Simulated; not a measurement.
# LaGe2Au2, PBE: a self-consistent calculation at fixed positions

Program: an electronic-structure code (development build), plane waves with its own PAW datasets. The cell is a known structure type with other elements put in, then strained and with its atoms displaced. It was generated, and needn't be a real material.

## Input

Lengths are in Å, energies in eV and positions fractional. Keys for the starting density, mixing and convergence are left out.

```yaml
crystal:
  lattice:
    - [-0.003724, 4.277195, -0.009354]
    - [4.290826, -0.003724, -0.010705]
    - [2.156115, 2.147714, -5.049094]
  atoms:
    - { symbol: La, position: [0.986308, 0.987305, 0.007358] }
    - { symbol: Ge, position: [0.443201, 0.406259, 0.181504] }
    - { symbol: Ge, position: [0.595412, 0.596785, 0.773675] }
    - { symbol: Au, position: [0.741432, 0.205588, 0.511417] }
    - { symbol: Au, position: [0.247928, 0.82596, 0.500848] }
kpoints:
  mp_grid: { grid: [5, 5, 4], shift: [0.0, 0.5, 0.5] }
magnetization:
  spin_polarized: false
scf:
  occupations: { method: fermi_dirac }
  lower_state_search: "off"
hamiltonian:
  pseudopotentials: { kind: paw }
  xc: pbe
basis:
  ecutwfc: 420
```

## Result

- Free energy: -41139.6869 eV per cell, -8227.9374 eV per atom (its zero depends on the PAW datasets)
- Energy extrapolated to zero smearing: -41139.6633 eV per cell
- Valence electrons: 77
- k-points at the start of the run: 50
- Spin: not polarised

Electrons near each atom are the smooth valence density's integral over a sphere (radii in Å: La 1.40, Ge 1.40, Au 1.40). The spheres may overlap, only waves up to 11 Å⁻¹ are summed, and the values aren't ionic charges.

| Atom | Electrons |
|---|---|
| La 1 | 8.30 |
| Ge 2 | 13.61 |
| Ge 3 | 13.69 |
| Au 4 | 18.14 |
| Au 5 | 18.13 |

Long-wave Fourier components of the smooth valence density, as its integral over the cell times exp(-iG·r), in electrons:

| h k l | d, Å | Re | Im |
|---|---|---|---|
| 0 0 1 | 5.039 | -17.4 | 1.83 |
| 0 1 1 | 3.955 | -20.7 | -0.70 |
| 1 0 1 | 3.943 | -9.87 | -0.03 |
| 0 1 0 | 3.941 | -2.02 | -0.40 |
| 1 0 0 | 3.931 | -14.2 | 2.86 |
| 1 -1 0 | 3.032 | 1.29 | -5.06 |
| 1 1 1 | 3.027 | 1.11 | 2.97 |
| 0 1 2 | 2.651 | 15.9 | 0.67 |
| 1 0 2 | 2.647 | 12.8 | 1.34 |
| 0 1 -1 | 2.639 | 0.14 | 0.07 |
| 1 0 -1 | 2.636 | 7.35 | -0.36 |
| 1 1 2 | 2.602 | 23.5 | -2.29 |
| 1 -1 -1 | 2.598 | 28.7 | 1.66 |
| 1 -1 1 | 2.597 | 24.7 | 1.72 |

This state isn't known to be the ground state.
